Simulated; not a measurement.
# Mg6Ce2, r2SCAN: a self-consistent calculation at fixed positions

Program: an electronic-structure code (development build), plane waves with its own PAW datasets. The cell matches entry 1524389 of the Crystallography Open Database, at 1.015 times its volume per atom.

## Input

Lengths are in Å, energies in eV and positions fractional. Keys for the starting density, mixing and convergence are left out.

```yaml
crystal:
  lattice:
    - [0.0, 3.74094304, 3.74094304]
    - [3.74094304, 0.0, 3.74094304]
    - [7.48188608, 7.48188608, 0.0]
  atoms:
    - { symbol: Mg, position: [0.25, 0.25, 0.125] }
    - { symbol: Mg, position: [0.25, 0.25, 0.625] }
    - { symbol: Mg, position: [0.75, 0.75, 0.375] }
    - { symbol: Mg, position: [0.75, 0.75, 0.875] }
    - { symbol: Mg, position: [0.5, 0.5, 0.25] }
    - { symbol: Mg, position: [0.5, 0.5, 0.75] }
    - { symbol: Ce, position: [0.0, 0.0, 0.0], spin: 1.0 }
    - { symbol: Ce, position: [0.0, 0.0, 0.5], spin: -1.0 }
kpoints:
  mp_grid: { grid: [4, 4, 2], shift: [0.0, 0.0, 0.5] }
magnetization:
  spin_polarized: true
scf:
  occupations: { method: fermi_dirac }
hamiltonian:
  pseudopotentials: { kind: paw }
  xc: r2scan
basis:
  ecutwfc: 500
```

## Result

- Free energy: -24738.6761 eV per cell, -3092.3345 eV per atom (its zero depends on the PAW datasets)
- Energy extrapolated to zero smearing: -24738.5837 eV per cell
- Valence electrons: 84
- k-points at the start of the run: 16 (the crystal's symmetry wasn't imposed)
- Spin: collinear
- Total spin moment of the cell: about 0.0 μB

Electrons near each atom are the smooth valence density's integral over a sphere (radii in Å: Mg 1.40, Ce 1.40). The spheres may overlap, only waves up to 11 Å⁻¹ are summed, and the values aren't ionic charges. The spin moments are the program's own, from other spheres that don't overlap.

| Atom | Electrons | Spin moment, μB |
|---|---|---|
| Mg 1 | 8.92 | 0.01 |
| Mg 2 | 8.92 | -0.01 |
| Mg 3 | 8.92 | -0.01 |
| Mg 4 | 8.92 | 0.01 |
| Mg 5 | 8.84 | 0.00 |
| Mg 6 | 8.84 | 0.00 |
| Ce 7 | 9.36 | 1.12 |
| Ce 8 | 9.36 | -1.12 |

Long-wave Fourier components of the smooth valence density, as its integral over the cell times exp(-iG·r), in electrons:

| h k l | d, Å | Re | Im |
|---|---|---|---|
| 0 0 2 | 4.320 | -1.96 | 0.00 |
| 0 1 0 | 4.320 | -1.96 | 0.00 |
| 1 0 0 | 4.320 | -1.96 | 0.00 |
| 1 1 2 | 4.320 | -1.96 | 0.00 |
| 0 1 2 | 3.741 | -3.16 | 0.00 |
| 1 0 2 | 3.741 | -3.16 | 0.00 |
| 1 1 0 | 3.741 | -3.16 | 0.00 |
| 0 1 -2 | 2.645 | 47.1 | 0.00 |
| 1 0 -2 | 2.645 | 47.1 | 0.00 |
| 1 1 4 | 2.645 | 47.1 | 0.00 |
| 1 2 2 | 2.645 | 47.1 | 0.00 |
| 1 -1 0 | 2.645 | 47.1 | 0.00 |
| 2 1 2 | 2.645 | 47.1 | 0.00 |
| 0 1 4 | 2.256 | -7.34 | 0.00 |

This state isn't known to be the ground state. An open f shell has many self-consistent states, and a run often ends in a higher one.
